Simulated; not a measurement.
# Ti4O8, r2SCAN: a self-consistent calculation at fixed positions

Program: an electronic-structure code (development build), plane waves with its own PAW datasets. The cell matches entry 1530151 of the Crystallography Open Database, at 1.000 times its volume per atom.

## Input

Lengths are in Å, energies in eV and positions fractional. Keys for the starting density, mixing and convergence are left out.

```yaml
crystal:
  lattice:
    - [0.0, 3.78, 0.0]
    - [1.89, -1.89, 4.755]
    - [-3.78, 0.0, 9.51]
  atoms:
    - { symbol: Ti, position: [0.0, 0.0, 0.0], spin: 1.0 }
    - { symbol: Ti, position: [0.5, 0.0, 0.5], spin: 1.0 }
    - { symbol: Ti, position: [0.125, 0.25, 0.625], spin: 1.0 }
    - { symbol: Ti, position: [0.625, 0.25, 0.125], spin: 1.0 }
    - { symbol: O, position: [0.08875, 0.1775, 0.08875], spin: 0.0 }
    - { symbol: O, position: [0.58875, 0.1775, 0.58875], spin: 0.0 }
    - { symbol: O, position: [0.21375, 0.4275, 0.71375], spin: 0.0 }
    - { symbol: O, position: [0.71375, 0.4275, 0.21375], spin: 0.0 }
    - { symbol: O, position: [0.03625, 0.0725, 0.53625], spin: 0.0 }
    - { symbol: O, position: [0.53625, 0.0725, 0.03625], spin: 0.0 }
    - { symbol: O, position: [0.41125, 0.8225, 0.41125], spin: 0.0 }
    - { symbol: O, position: [0.91125, 0.8225, 0.91125], spin: 0.0 }
kpoints:
  mp_grid: { grid: [5, 5, 3], shift: [0.0, 0.0, 0.0] }
magnetization:
  spin_polarized: true
scf:
  occupations: { method: fermi_dirac }
hamiltonian:
  pseudopotentials: { kind: paw }
  xc: r2scan
basis:
  ecutwfc: 500
```

## Result

- Free energy: -14575.9884 eV per cell, -1214.6657 eV per atom (its zero depends on the PAW datasets)
- Energy extrapolated to zero smearing: -14575.9884 eV per cell
- Valence electrons: 96
- k-points at the start of the run: 24
- Spin: collinear, with every site's spin moment under 0.01 μB

Electrons near each atom are the smooth valence density's integral over a sphere (radii in Å: Ti 1.40, O 0.95). The spheres may overlap, only waves up to 11 Å⁻¹ are summed, and the values aren't ionic charges.

| Atom | Electrons |
|---|---|
| Ti 1 | 13.00 |
| Ti 2 | 13.00 |
| Ti 3 | 13.00 |
| Ti 4 | 13.00 |
| O 5 | 5.94 |
| O 6 | 5.94 |
| O 7 | 5.94 |
| O 8 | 5.94 |
| O 9 | 5.94 |
| O 10 | 5.94 |
| O 11 | 5.94 |
| O 12 | 5.94 |

Long-wave Fourier components of the smooth valence density, as its integral over the cell times exp(-iG·r), in electrons:

| h k l | d, Å | Re | Im |
|---|---|---|---|
| 0 0 2 | 3.513 | 24.6 | -24.6 |
| 0 1 0 | 3.513 | 24.6 | -24.6 |
| 1 0 1 | 3.513 | 24.6 | 24.6 |
| 1 -1 -1 | 3.513 | 24.6 | -24.6 |
| 0 1 4 | 2.429 | -3.32 | -3.32 |
| 0 2 2 | 2.429 | -3.32 | -3.32 |
| 1 1 3 | 2.429 | -3.32 | 3.32 |
| 1 -2 -3 | 2.429 | -3.32 | -3.32 |
| 0 2 4 | 2.377 | 15.5 | 0.00 |
| 1 0 3 | 2.330 | 4.81 | 0.00 |
| 1 1 1 | 2.330 | 4.81 | 0.00 |
| 1 -2 -1 | 2.330 | 4.81 | 0.00 |
| 1 -1 -3 | 2.330 | 4.81 | 0.00 |
| 0 1 -2 | 1.890 | 41.1 | 0.00 |

This state isn't known to be the ground state.
